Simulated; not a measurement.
# O6B2Gd2, PBEsol: a self-consistent calculation at fixed positions

Program: an electronic-structure code (development build), plane waves with its own PAW datasets. The cell is a known structure type with other elements put in, at an estimated volume. It was generated, and needn't be a real material.

## Input

Lengths are in Å, energies in eV and positions fractional. Keys for the starting density, mixing and convergence are left out.

```yaml
crystal:
  lattice:
    - [5.08769286, 0.0, 0.0]
    - [-2.54384693, 4.40607285, 0.0]
    - [-2.54384693, 1.46869095, 5.45129979]
  atoms:
    - { symbol: O, position: [0.96038, 0.75, 0.75] }
    - { symbol: O, position: [0.25, 0.46038, 0.75] }
    - { symbol: O, position: [0.53962, 0.03962, 0.75] }
    - { symbol: O, position: [0.03962, 0.25, 0.25] }
    - { symbol: O, position: [0.75, 0.53962, 0.25] }
    - { symbol: O, position: [0.46038, 0.96038, 0.25] }
    - { symbol: B, position: [0.25, 0.75, 0.75] }
    - { symbol: B, position: [0.75, 0.25, 0.25] }
    - { symbol: Gd, position: [0.0, 0.0, 0.0] }
    - { symbol: Gd, position: [0.5, 0.5, 0.5] }
kpoints:
  mp_grid: { grid: [4, 4, 4], shift: [0.0, 0.0, 0.0] }
magnetization:
  spin_polarized: false
scf:
  occupations: { method: fermi_dirac }
  lower_state_search: "off"
hamiltonian:
  pseudopotentials: { kind: paw }
  xc: pbesol
basis:
  ecutwfc: 420
```

## Result

- Free energy: -22125.5333 eV per cell, -2212.5533 eV per atom (its zero depends on the PAW datasets)
- Energy extrapolated to zero smearing: -22124.6847 eV per cell
- Valence electrons: 78
- k-points at the start of the run: 13
- Spin: not polarised

Electrons near each atom are the smooth valence density's integral over a sphere (radii in Å: O 0.95, B 1.15, Gd 1.40). The spheres may overlap, only waves up to 11 Å⁻¹ are summed, and the values aren't ionic charges.

| Atom | Electrons |
|---|---|
| O 1 | 5.78 |
| O 2 | 5.78 |
| O 3 | 5.78 |
| O 4 | 5.78 |
| O 5 | 5.78 |
| O 6 | 5.78 |
| B 7 | 4.22 |
| B 8 | 4.22 |
| Gd 9 | 15.97 |
| Gd 10 | 15.97 |

Long-wave Fourier components of the smooth valence density, as the integral over the cell of the density times exp(-iG·r), in electrons:

| h k l | d, Å | Re | Im |
|---|---|---|---|
| 1 -1 0 | 3.879 | 16.8 | 0.00 |
| 0 1 1 | 3.879 | 16.8 | 0.00 |
| 1 0 -1 | 3.879 | 16.8 | 0.00 |
| 0 1 -1 | 2.997 | 27.8 | 0.00 |
| 1 0 1 | 2.997 | 27.8 | 0.00 |
| 1 -1 -2 | 2.997 | 27.8 | 0.00 |
| 0 0 2 | 2.726 | -7.98 | 0.00 |
| 2 -1 -1 | 2.544 | 8.67 | 0.00 |
| 1 1 0 | 2.544 | 8.67 | 0.00 |
| 1 -2 -1 | 2.544 | 8.67 | 0.00 |
| 1 1 -1 | 2.305 | 17.5 | 0.00 |
| 1 -2 0 | 2.305 | -17.5 | 0.00 |
| 2 -1 0 | 2.305 | 17.5 | 0.00 |
| 2 -1 -2 | 2.305 | -17.5 | 0.00 |

This state isn't known to be the ground state. Spin polarisation was switched off, and a magnetic state may lie much lower.
